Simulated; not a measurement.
# Yb4Ge4Ir4, a composed functional: a self-consistent calculation at fixed positions

Program: an electronic-structure code (development build), plane waves with its own PAW datasets. The cell is a slab in vacuum. It was generated, and needn't be a real material.

## Input

Lengths are in Å, energies in eV and positions fractional. Keys for the starting density, mixing and convergence are left out.

```yaml
crystal:
  lattice:
    - [8.07114, 0.0, 0.0]
    - [0.227361, 7.720872, 0.0]
    - [0.0, 0.0, 20.06490153]
  atoms:
    - { symbol: Yb, position: [0.171387, 0.705643, 0.51591211] }
    - { symbol: Yb, position: [0.654478, 0.182205, 0.52451863] }
    - { symbol: Yb, position: [0.530154, 0.814639, 0.4236253] }
    - { symbol: Yb, position: [0.009659, 0.30405, 0.42827985] }
    - { symbol: Ge, position: [0.010371, 0.118242, 0.55534534] }
    - { symbol: Ge, position: [0.815559, 0.617238, 0.47800657] }
    - { symbol: Ge, position: [0.395692, 0.393343, 0.46525801] }
    - { symbol: Ge, position: [0.45484, 0.879879, 0.57231262] }
    - { symbol: Ir, position: [0.924248, 0.449033, 0.5763747] }
    - { symbol: Ir, position: [0.910155, 0.939259, 0.44928627] }
    - { symbol: Ir, position: [0.262521, 0.068516, 0.49365259] }
    - { symbol: Ir, position: [0.535287, 0.571782, 0.54761966] }
kpoints:
  mp_grid: { grid: [3, 3, 1], shift: [0.0, 0.0, 0.0] }
magnetization:
  spin_polarized: false
scf:
  occupations: { method: fermi_dirac }
  lower_state_search: standard
hamiltonian:
  pseudopotentials: { kind: paw }
  xc: { exchange: r2scan, correlation: pbesol }
efield:
  axis: 3
  dipole_correction: true
  amplitude: -0.224
basis:
  ecutwfc: 500
```

## Result

- Free energy: -120345.6138 eV per cell, -10028.8012 eV per atom (its zero depends on the PAW datasets)
- Energy extrapolated to zero smearing: -120345.3207 eV per cell
- Valence electrons: 220
- k-points at the start of the run: 5
- Spin: not polarised

Electrons near each atom are the smooth valence density's integral over a sphere (radii in Å: Yb 1.40, Ge 1.40, Ir 1.40). The spheres may overlap, only waves up to 11 Å⁻¹ are summed, and the values aren't ionic charges.

| Atom | Electrons |
|---|---|
| Yb 1 | 22.00 |
| Yb 2 | 21.96 |
| Yb 3 | 21.97 |
| Yb 4 | 22.00 |
| Ge 5 | 12.99 |
| Ge 6 | 12.96 |
| Ge 7 | 12.90 |
| Ge 8 | 12.89 |
| Ir 9 | 15.78 |
| Ir 10 | 15.80 |
| Ir 11 | 15.90 |
| Ir 12 | 15.88 |

Long-wave Fourier components of the smooth valence density, as its integral over the cell times exp(-iG·r), in electrons:

| h k l | d, Å | Re | Im |
|---|---|---|---|
| 0 0 1 | 20.065 | -206 | -2.38 |
| 0 0 2 | 10.033 | 167 | 3.82 |
| 1 0 0 | 8.068 | 4.41 | 4.48 |
| 0 1 0 | 7.721 | 3.60 | 2.55 |
| 1 0 1 | 7.485 | -3.83 | -5.36 |
| 1 0 -1 | 7.485 | -3.80 | -0.87 |
| 0 1 1 | 7.206 | -1.97 | -7.23 |
| 0 1 -1 | 7.206 | -5.14 | 2.95 |
| 0 0 3 | 6.688 | -115 | -3.56 |
| 1 0 2 | 6.287 | 2.21 | 4.10 |
| 1 0 -2 | 6.287 | 2.23 | -5.24 |
| 0 1 2 | 6.119 | 0.63 | 9.52 |
| 0 1 -2 | 6.119 | 6.07 | -7.32 |
| 1 1 0 | 5.662 | 2.66 | -36.9 |

This state isn't known to be the ground state.
